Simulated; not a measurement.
# Sb4Te2Se4, r2SCAN: a self-consistent calculation at fixed positions

Program: an electronic-structure code (development build), plane waves with its own PAW datasets. The cell is strained, with displaced atoms. It was generated, and needn't be a real material.

## Input

Lengths are in Å, energies in eV and positions fractional. Keys for the starting density, mixing and convergence are left out.

```yaml
crystal:
  lattice:
    - [6.253672, 3.6434, -0.07082]
    - [-2.062895, 3.605878, -0.0289]
    - [2.034443, 1.105743, 10.100993]
  atoms:
    - { symbol: Sb, position: [0.107557, 0.494627, 0.173187] }
    - { symbol: Sb, position: [0.605035, 0.008274, 0.169319] }
    - { symbol: Sb, position: [0.401866, 0.000797, 0.780447] }
    - { symbol: Sb, position: [0.896787, 0.514677, 0.802318] }
    - { symbol: Te, position: [0.293714, 0.49736, 0.633699] }
    - { symbol: Te, position: [0.792106, 0.003245, 0.618318] }
    - { symbol: Se, position: [0.212576, 0.99159, 0.341144] }
    - { symbol: Se, position: [0.724155, 0.489362, 0.339558] }
    - { symbol: Se, position: [0.005053, 0.991837, 0.986309] }
    - { symbol: Se, position: [0.508457, 0.479429, 0.990897] }
kpoints:
  mp_grid: { grid: [3, 4, 2], shift: [0.0, 0.5, 0.0] }
magnetization:
  spin_polarized: false
scf:
  occupations: { method: methfessel_paxton, width: 0.0153 }
  lower_state_search: "off"
hamiltonian:
  pseudopotentials: { kind: paw }
  xc: r2scan
basis:
  ecutwfc: 500
```

## Result

- Free energy: -61900.2776 eV per cell, -6190.0278 eV per atom (its zero depends on the PAW datasets)
- Energy extrapolated to zero smearing: -61900.2776 eV per cell
- Valence electrons: 156
- k-points at the start of the run: 12
- Spin: not polarised

Electrons near each atom are the smooth valence density's integral over a sphere (radii in Å: Sb 1.40, Te 1.40, Se 1.40). The spheres may overlap, only waves up to 11 Å⁻¹ are summed, and the values aren't ionic charges.

| Atom | Electrons |
|---|---|
| Sb 1 | 12.77 |
| Sb 2 | 12.77 |
| Sb 3 | 12.97 |
| Sb 4 | 12.86 |
| Te 5 | 14.11 |
| Te 6 | 14.02 |
| Se 7 | 14.84 |
| Se 8 | 14.84 |
| Se 9 | 14.95 |
| Se 10 | 14.95 |

Long-wave Fourier components of the smooth valence density, as the integral over the cell of the density times exp(-iG·r), in electrons:

| h k l | d, Å | Re | Im |
|---|---|---|---|
| 0 0 1 | 10.122 | 13.6 | 0.06 |
| 1 0 0 | 7.070 | 0.54 | 0.80 |
| 1 0 1 | 6.484 | 1.11 | -0.86 |
| 1 0 -1 | 5.289 | -0.56 | 1.80 |
| 0 0 2 | 5.061 | -18.3 | -4.82 |
| 1 0 2 | 4.608 | -0.34 | 7.45 |
| 0 1 0 | 4.154 | 0.14 | -1.59 |
| 0 1 -1 | 3.861 | -0.49 | -0.91 |
| 0 1 1 | 3.825 | -3.36 | -0.51 |
| 1 0 -2 | 3.753 | 2.64 | -0.85 |
| 1 1 0 | 3.598 | 3.69 | 0.05 |
| 2 0 1 | 3.585 | 1.46 | -0.05 |
| 1 -1 0 | 3.565 | 1.56 | -6.62 |
| 2 0 0 | 3.535 | -5.89 | -0.62 |

This state isn't known to be the ground state.
